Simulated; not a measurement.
# F6PdRe, a composed functional: a self-consistent calculation at fixed positions

Program: an electronic-structure code (development build), plane waves with its own PAW datasets. The cell is a known structure type with other elements put in, then strained and with its atoms displaced. It was generated, and needn't be a real material.

## Input

Lengths are in Å, energies in eV and positions fractional. Keys for the starting density, mixing and convergence are left out.

```yaml
crystal:
  lattice:
    - [4.612979, 0.003704, 0.001022]
    - [-0.518601, 4.579969, 0.001413]
    - [-0.521744, -0.583708, 4.547867]
  atoms:
    - { symbol: F, position: [0.079094, 0.80389, 0.699908] }
    - { symbol: F, position: [0.707466, 0.073323, 0.802989] }
    - { symbol: F, position: [0.812299, 0.70277, 0.077004] }
    - { symbol: F, position: [0.924413, 0.194107, 0.296379] }
    - { symbol: F, position: [0.290545, 0.915787, 0.194449] }
    - { symbol: F, position: [0.193751, 0.295346, 0.925799] }
    - { symbol: Pd, position: [0.500122, 0.502524, 0.50499] }
    - { symbol: Re, position: [0.000989, 0.008076, 0.998915] }
kpoints:
  mp_grid: { grid: [2, 2, 2], shift: [0, 0, 0] }
magnetization:
  spin_polarized: false
scf:
  occupations: { method: fermi_dirac }
hamiltonian:
  pseudopotentials: { kind: paw }
  xc:
    exchange: hjs_pbesol
    correlation: pbesol
    exx: { coeff: 0.266, omega: 0.185 }
basis:
  ecutwfc: 420
```

## Result

The hybrid ran on the mesh above. Its free energy and density were then corrected to a 4×4×4 mesh, by adding the change that a PBEsol run showed between the two meshes.

- Free energy: -22507.4847 eV per cell, -2813.4356 eV per atom (its zero depends on the PAW datasets)
- Valence electrons: 75
- k-points at the start of the run: 8
- Spin: not polarised

Electrons near each atom are the smooth valence density's integral over a sphere (radii in Å: F 0.96, Pd 1.40, Re 1.40). The spheres may overlap, only waves up to 11 Å⁻¹ are summed, and the values aren't ionic charges.

| Atom | Electrons |
|---|---|
| F 1 | 6.98 |
| F 2 | 7.05 |
| F 3 | 6.99 |
| F 4 | 7.04 |
| F 5 | 7.01 |
| F 6 | 7.07 |
| Pd 7 | 17.08 |
| Re 8 | 19.63 |

Long-wave Fourier components of the smooth valence density, as its integral over the cell times exp(-iG·r), in electrons:

| h k l | d, Å | Re | Im |
|---|---|---|---|
| 0 0 1 | 4.548 | 7.56 | 0.41 |
| 1 0 0 | 4.547 | 8.39 | -0.28 |
| 0 1 0 | 4.543 | 7.66 | 0.14 |
| 1 0 -1 | 3.442 | 22.1 | 0.47 |
| 0 1 -1 | 3.440 | 21.5 | -0.50 |
| 1 -1 0 | 3.438 | 21.6 | 0.56 |
| 1 0 1 | 3.029 | 19.2 | -0.73 |
| 1 1 0 | 3.029 | 19.7 | -0.45 |
| 0 1 1 | 3.028 | 19.1 | -0.75 |
| 1 1 -1 | 2.744 | 1.43 | -0.36 |
| 1 -1 -1 | 2.743 | 1.74 | -0.30 |
| 1 -1 1 | 2.742 | 1.41 | 0.53 |
| 1 1 1 | 2.345 | -27.0 | -0.11 |
| 0 0 2 | 2.274 | 5.54 | -0.88 |

A later search on this cell and these settings reached a state 3.7 meV per atom lower, so the state above isn't the ground state.
